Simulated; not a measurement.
# Sb2Be2Na2, a composed functional: a self-consistent calculation at fixed positions

Program: an electronic-structure code (development build), plane waves with its own PAW datasets. The cell is a crystal's, with a point defect. It was generated, and needn't be a real material.

## Input

Lengths are in Å, energies in eV and positions fractional. Keys for the starting density, mixing and convergence are left out.

```yaml
crystal:
  lattice:
    - [4.148519, -0.048248, 0.020575]
    - [-2.116044, 3.647268, -0.0203]
    - [0.046273, -0.026002, 9.415449]
  atoms:
    - { symbol: Sb, position: [0.333457, 0.652479, 0.255876] }
    - { symbol: Sb, position: [0.670837, 0.339477, 0.75484] }
    - { symbol: Be, position: [0.34097, 0.670044, 0.757424] }
    - { symbol: Na, position: [0.672668, 0.343739, 0.260321] }
    - { symbol: Na, position: [0.005603, 0.999967, 0.989768] }
    - { symbol: Be, position: [0.010161, 0.012662, 0.491724] }
kpoints:
  mp_grid: { grid: [5, 5, 2], shift: [0.0, 0.5, 0.0] }
magnetization:
  spin_polarized: false
scf:
  occupations: { method: gaussian, width: 0.011 }
  lower_state_search: "off"
hamiltonian:
  pseudopotentials: { kind: paw }
  xc:
    exchange: { pbe: { weight: 1.0, kappa: 0.463, mu: 0.1444 } }
    correlation: { pbe: { weight: 1.0, beta: 0.0727 } }
basis:
  ecutwfc: 420
```

## Result

- Free energy: -15944.3509 eV per cell, -2657.3918 eV per atom (its zero depends on the PAW datasets)
- Energy extrapolated to zero smearing: -15944.3508 eV per cell
- Valence electrons: 52
- k-points at the start of the run: 26
- Spin: not polarised

Electrons near each atom are the smooth valence density's integral over a sphere (radii in Å: Sb 1.40, Be 1.31, Na 1.40). The spheres may overlap, only waves up to 11 Å⁻¹ are summed, and the values aren't ionic charges.

| Atom | Electrons |
|---|---|
| Sb 1 | 13.24 |
| Sb 2 | 13.23 |
| Be 3 | 1.79 |
| Na 4 | 8.98 |
| Na 5 | 8.25 |
| Be 6 | 1.00 |

Long-wave Fourier components of the smooth valence density, as the integral over the cell of the density times exp(-iG·r), in electrons:

| h k l | d, Å | Re | Im |
|---|---|---|---|
| 0 0 1 | 9.415 | 6.26 | -6.42 |
| 0 0 2 | 4.707 | -23.8 | 3.87 |
| 1 -1 0 | 3.636 | -5.32 | -5.40 |
| 0 1 0 | 3.622 | -7.91 | -5.51 |
| 1 0 0 | 3.564 | -5.90 | 5.40 |
| 1 -1 1 | 3.405 | 17.3 | 2.24 |
| 0 1 -1 | 3.387 | -3.19 | -4.40 |
| 1 -1 -1 | 3.379 | -4.06 | -3.07 |
| 0 1 1 | 3.375 | 16.5 | 4.21 |
| 1 0 1 | 3.340 | -3.56 | 3.40 |
| 1 0 -1 | 3.327 | 16.8 | -3.52 |
| 0 0 3 | 3.138 | 7.55 | 7.20 |
| 1 -1 2 | 2.893 | 18.5 | 4.73 |
| 0 1 -2 | 2.878 | 19.4 | 5.44 |

This state isn't known to be the ground state.
